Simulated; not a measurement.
# C2H5Cl, a composed functional: a self-consistent calculation at fixed positions

Program: an electronic-structure code (development build), plane waves with its own PAW datasets. The system is an isolated atom, molecule or cluster in a periodic box.

## Input

Lengths are in Å, energies in eV and positions fractional. Keys for the starting density, mixing and convergence are left out.

```yaml
crystal:
  lattice:
    - [13.423457, 0.0, 0.0]
    - [0.0, 12.540875, 0.0]
    - [0.0, 0.0, 12.993259]
  atoms:
    - { symbol: C, position: [0.443975086, 0.536464252, 0.540155138] }
    - { symbol: C, position: [0.53165934, 0.496108457, 0.465590636] }
    - { symbol: H, position: [0.474385854, 0.583870888, 0.59835918] }
    - { symbol: H, position: [0.409158084, 0.469004038, 0.574935836] }
    - { symbol: H, position: [0.388768958, 0.581892381, 0.497718212] }
    - { symbol: H, position: [0.491756581, 0.460812931, 0.40164082] }
    - { symbol: H, position: [0.565797172, 0.567765693, 0.43607278] }
    - { symbol: Cl, position: [0.611231042, 0.416129112, 0.534419825] }
kpoints:
  mp_grid: { grid: [1, 1, 1], shift: [0.0, 0.0, 0.0] }
magnetization:
  spin_polarized: false
scf:
  occupations: { method: fixed }
  lower_state_search: "off"
hamiltonian:
  pseudopotentials: { kind: paw }
  xc: { exchange: r2scan, correlation: pbe }
basis:
  ecutwfc: 500
```

## Result

- Free energy: -1669.0175 eV per cell, -208.6272 eV per atom (its zero depends on the PAW datasets)
- Valence electrons: 20
- k-points at the start of the run: 1
- Spin: not polarised

Electrons near each atom are the smooth valence density's integral over a sphere (radii in Å: C 1.06, H 0.66, Cl 1.28). The spheres may overlap, only waves up to 11 Å⁻¹ are summed, and the values aren't ionic charges.

| Atom | Electrons |
|---|---|
| C 1 | 4.64 |
| C 2 | 4.53 |
| H 3 | 0.95 |
| H 4 | 0.92 |
| H 5 | 0.89 |
| H 6 | 0.90 |
| H 7 | 0.91 |
| Cl 8 | 6.45 |

Long-wave Fourier components of the smooth valence density, as its integral over the cell times exp(-iG·r), in electrons:

| h k l | d, Å | Re | Im |
|---|---|---|---|
| 1 0 0 | 13.424 | -17.0 | 2.89 |
| 0 0 1 | 12.993 | -18.5 | 1.70 |
| 0 1 0 | 12.541 | -17.9 | -1.74 |
| 1 0 1 | 9.336 | 15.7 | -3.98 |
| 1 0 -1 | 9.336 | 15.7 | -1.51 |
| 1 1 0 | 9.164 | 17.9 | -1.24 |
| 1 -1 0 | 9.164 | 12.8 | -3.33 |
| 0 1 1 | 9.023 | 16.9 | 0.26 |
| 0 1 -1 | 9.023 | 16.3 | 3.04 |
| 1 1 1 | 7.489 | -16.8 | 2.71 |
| 1 1 -1 | 7.489 | -16.4 | -0.37 |
| 1 -1 1 | 7.489 | -11.7 | 3.61 |
| 1 -1 -1 | 7.489 | -11.8 | 2.74 |
| 2 0 0 | 6.712 | 9.96 | -3.68 |

This state isn't known to be the ground state.
